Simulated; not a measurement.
# O7As2Mg2, PBE: a self-consistent calculation at fixed positions

Program: an electronic-structure code (development build), plane waves with its own PAW datasets. The cell matches entry 1528705 of the Crystallography Open Database, at 1.029 times its volume per atom.

## Input

Lengths are in Å, energies in eV and positions fractional. Keys for the starting density, mixing and convergence are left out.

```yaml
crystal:
  lattice:
    - [3.323249, 4.293876, 0.0]
    - [3.323249, -4.293876, 0.0]
    - [1.152951, 0.0, -4.665854]
  atoms:
    - { symbol: O, position: [0.395, 0.065, 0.292] }
    - { symbol: O, position: [0.935, 0.605, 0.708] }
    - { symbol: O, position: [0.605, 0.935, 0.708] }
    - { symbol: O, position: [0.065, 0.395, 0.292] }
    - { symbol: As, position: [0.23, 0.23, 0.108] }
    - { symbol: As, position: [0.77, 0.77, 0.892] }
    - { symbol: O, position: [0.406, 0.406, 0.761] }
    - { symbol: O, position: [0.594, 0.594, 0.239] }
    - { symbol: O, position: [0.0, 0.0, 0.0] }
    - { symbol: Mg, position: [0.303, 0.697, 0.5] }
    - { symbol: Mg, position: [0.697, 0.303, 0.5] }
kpoints:
  mp_grid: { grid: [4, 4, 4], shift: [0.0, 0.0, 0.0] }
magnetization:
  spin_polarized: false
scf:
  occupations: { method: fermi_dirac }
  lower_state_search: "off"
hamiltonian:
  pseudopotentials: { kind: paw }
  xc: pbe
basis:
  ecutwfc: 420
```

## Result

- Free energy: -17534.5254 eV per cell, -1594.0478 eV per atom (its zero depends on the PAW datasets)
- Energy extrapolated to zero smearing: -17534.5254 eV per cell
- Valence electrons: 92
- k-points at the start of the run: 24
- Spin: not polarised

Electrons near each atom are the smooth valence density's integral over a sphere (radii in Å: O 0.95, As 1.40, Mg 1.40). The spheres may overlap, only waves up to 11 Å⁻¹ are summed, and the values aren't ionic charges.

| Atom | Electrons |
|---|---|
| O 1 | 5.83 |
| O 2 | 5.83 |
| O 3 | 5.83 |
| O 4 | 5.83 |
| As 5 | 16.43 |
| As 6 | 16.43 |
| O 7 | 5.74 |
| O 8 | 5.74 |
| O 9 | 5.92 |
| Mg 10 | 9.45 |
| Mg 11 | 9.45 |

Long-wave Fourier components of the smooth valence density, as its integral over the cell times exp(-iG·r), in electrons:

| h k l | d, Å | Re | Im |
|---|---|---|---|
| 0 1 0 | 5.159 | -4.73 | 0.00 |
| 1 0 0 | 5.159 | -4.73 | 0.00 |
| 0 0 1 | 4.666 | 2.73 | 0.00 |
| 1 -1 0 | 4.294 | 16.3 | 0.00 |
| 0 1 1 | 3.847 | -6.73 | 0.00 |
| 1 0 1 | 3.847 | -6.73 | 0.00 |
| 1 1 0 | 3.226 | -15.3 | 0.00 |
| 0 1 -1 | 3.171 | 26.9 | 0.00 |
| 1 0 -1 | 3.171 | 26.9 | 0.00 |
| 1 -1 1 | 3.160 | 34.5 | 0.00 |
| 1 -1 -1 | 3.160 | 34.5 | 0.00 |
| 1 1 1 | 3.013 | -35.3 | 0.00 |
| 1 -2 0 | 2.617 | 8.70 | 0.00 |
| 2 -1 0 | 2.617 | 8.70 | 0.00 |

This state isn't known to be the ground state.
